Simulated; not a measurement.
# Lu7Te2Ni2, r2SCAN: a self-consistent calculation at fixed positions

Program: an electronic-structure code (development build), plane waves with its own PAW datasets. The cell is a known structure type with other elements put in, at an estimated volume. It was generated, and needn't be a real material.

## Input

Lengths are in Å, energies in eV and positions fractional. Keys for the starting density, mixing and convergence are left out.

```yaml
crystal:
  lattice:
    - [0.0, 3.78714514, 0.0]
    - [7.57142805, -1.89357208, 4.65658884]
    - [7.57142805, 1.89357208, -4.65658884]
  atoms:
    - { symbol: Lu, position: [0.3195, 0.8195, 0.1805] }
    - { symbol: Lu, position: [0.94043, 0.12545, 0.24459] }
    - { symbol: Lu, position: [0.94043, 0.75541, 0.87455] }
    - { symbol: Lu, position: [0.58675, 0.73215, 0.55865] }
    - { symbol: Lu, position: [0.58675, 0.44135, 0.26785] }
    - { symbol: Lu, position: [0.73555, 0.10356, 0.63246] }
    - { symbol: Lu, position: [0.73555, 0.36754, 0.89644] }
    - { symbol: Te, position: [0.0836, 0.0836, 0.9164] }
    - { symbol: Te, position: [0.9824, 0.4824, 0.5176] }
    - { symbol: Ni, position: [0.2472, 0.985, 0.4906] }
    - { symbol: Ni, position: [0.2472, 0.5094, 0.015] }
kpoints:
  mp_grid: { grid: [5, 3, 3], shift: [0.0, 0.0, 0.0] }
magnetization:
  spin_polarized: false
scf:
  occupations: { method: gaussian, width: 0.0176 }
  lower_state_search: "off"
hamiltonian:
  pseudopotentials: { kind: paw }
  xc: r2scan
basis:
  ecutwfc: 500
```

## Result

- Free energy: -128893.9775 eV per cell, -11717.6343 eV per atom (its zero depends on the PAW datasets)
- Energy extrapolated to zero smearing: -128893.9770 eV per cell
- Valence electrons: 243
- k-points at the start of the run: 16
- Spin: not polarised

Electrons near each atom are the smooth valence density's integral over a sphere (radii in Å: Lu 1.40, Te 1.40, Ni 1.38). The spheres may overlap, only waves up to 11 Å⁻¹ are summed, and the values aren't ionic charges.

| Atom | Electrons |
|---|---|
| Lu 1 | 22.78 |
| Lu 2 | 22.90 |
| Lu 3 | 22.90 |
| Lu 4 | 22.84 |
| Lu 5 | 22.84 |
| Lu 6 | 22.89 |
| Lu 7 | 22.89 |
| Te 8 | 14.33 |
| Te 9 | 14.37 |
| Ni 10 | 17.71 |
| Ni 11 | 17.71 |

Long-wave Fourier components of the smooth valence density, as its integral over the cell times exp(-iG·r), in electrons:

| h k l | d, Å | Re | Im |
|---|---|---|---|
| 0 0 1 | 7.933 | 3.67 | -5.09 |
| 0 1 0 | 7.933 | 3.67 | 5.09 |
| 0 1 1 | 7.571 | -29.5 | 0.00 |
| 0 1 -1 | 4.657 | -18.2 | -9.38 |
| 0 1 2 | 4.438 | 0.58 | -2.66 |
| 0 2 1 | 4.438 | 0.58 | 2.66 |
| 0 0 2 | 3.966 | 13.6 | 0.18 |
| 0 2 0 | 3.966 | 13.6 | -0.18 |
| 0 2 2 | 3.786 | -3.55 | 0.00 |
| 1 0 1 | 3.674 | -8.59 | 0.00 |
| 1 -1 0 | 3.674 | -8.59 | 0.00 |
| 1 0 0 | 3.508 | 11.8 | 19.8 |
| 1 -1 1 | 3.508 | 11.8 | -19.8 |
| 1 0 2 | 3.183 | -4.21 | 8.69 |

This state isn't known to be the ground state.
